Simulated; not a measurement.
# N4Al4Ca2, PBE: a self-consistent calculation at fixed positions

Program: an electronic-structure code (development build), plane waves with its own PAW datasets. The cell is a known structure type with other elements put in, at an estimated volume. It was generated, and needn't be a real material.

## Input

Lengths are in Å, energies in eV and positions fractional. Keys for the starting density, mixing and convergence are left out.

```yaml
crystal:
  lattice:
    - [-2.999277, 2.999277, 3.710173]
    - [2.999277, -2.999277, 3.710173]
    - [2.999277, 2.999277, -3.710173]
  atoms:
    - { symbol: "N", position: [0.3312, 0.8312, 0.1624] }
    - { symbol: "N", position: [0.8312, 0.6688, 0.5] }
    - { symbol: "N", position: [0.6688, 0.1688, 0.8376] }
    - { symbol: "N", position: [0.1688, 0.3312, 0.5] }
    - { symbol: Al, position: [0.8794, 0.3794, 0.2588] }
    - { symbol: Al, position: [0.3794, 0.1206, 0.5] }
    - { symbol: Al, position: [0.1206, 0.6206, 0.7412] }
    - { symbol: Al, position: [0.6206, 0.8794, 0.5] }
    - { symbol: Ca, position: [0.25, 0.25, 0.0] }
    - { symbol: Ca, position: [0.75, 0.75, 0.0] }
kpoints:
  mp_grid: { grid: [4, 4, 4], shift: [0.0, 0.0, 0.0] }
magnetization:
  spin_polarized: false
scf:
  occupations: { method: cold, width: 0.1334 }
  lower_state_search: "off"
hamiltonian:
  pseudopotentials: { kind: paw }
  xc: pbe
basis:
  ecutwfc: 420
```

## Result

- Free energy: -7319.7556 eV per cell, -731.9756 eV per atom (its zero depends on the PAW datasets)
- Energy extrapolated to zero smearing: -7319.7536 eV per cell
- Valence electrons: 52
- k-points at the start of the run: 13
- Spin: not polarised

Electrons near each atom are the smooth valence density's integral over a sphere (radii in Å: N 1.02, Al 1.40, Ca 1.40). The spheres may overlap, only waves up to 11 Å⁻¹ are summed, and the values aren't ionic charges.

| Atom | Electrons |
|---|---|
| N 1 | 5.16 |
| N 2 | 5.16 |
| N 3 | 5.16 |
| N 4 | 5.16 |
| Al 5 | 4.08 |
| Al 6 | 4.08 |
| Al 7 | 4.08 |
| Al 8 | 4.08 |
| Ca 9 | 8.59 |
| Ca 10 | 8.59 |

Long-wave Fourier components of the smooth valence density, as its integral over the cell times exp(-iG·r), in electrons:

| h k l | d, Å | Re | Im |
|---|---|---|---|
| 1 -1 0 | 4.242 | 7.28 | 0.00 |
| 0 0 1 | 4.242 | 7.28 | 0.00 |
| 1 1 -1 | 3.710 | 6.38 | 0.00 |
| 1 -1 -1 | 2.999 | 4.08 | 0.00 |
| 1 -1 1 | 2.999 | 4.08 | 0.00 |
| 0 2 -1 | 2.793 | -14.4 | 0.00 |
| 1 1 0 | 2.793 | -14.4 | 0.00 |
| 1 1 -2 | 2.793 | -14.4 | 0.00 |
| 2 0 -1 | 2.793 | -14.4 | 0.00 |
| 0 1 1 | 2.523 | 8.52 | 0.00 |
| 1 -2 0 | 2.523 | -8.52 | 0.00 |
| 2 -1 -1 | 2.523 | -8.52 | 0.00 |
| 0 1 -2 | 2.523 | -8.52 | 0.00 |
| 1 0 1 | 2.523 | -8.52 | 0.00 |

This state isn't known to be the ground state.
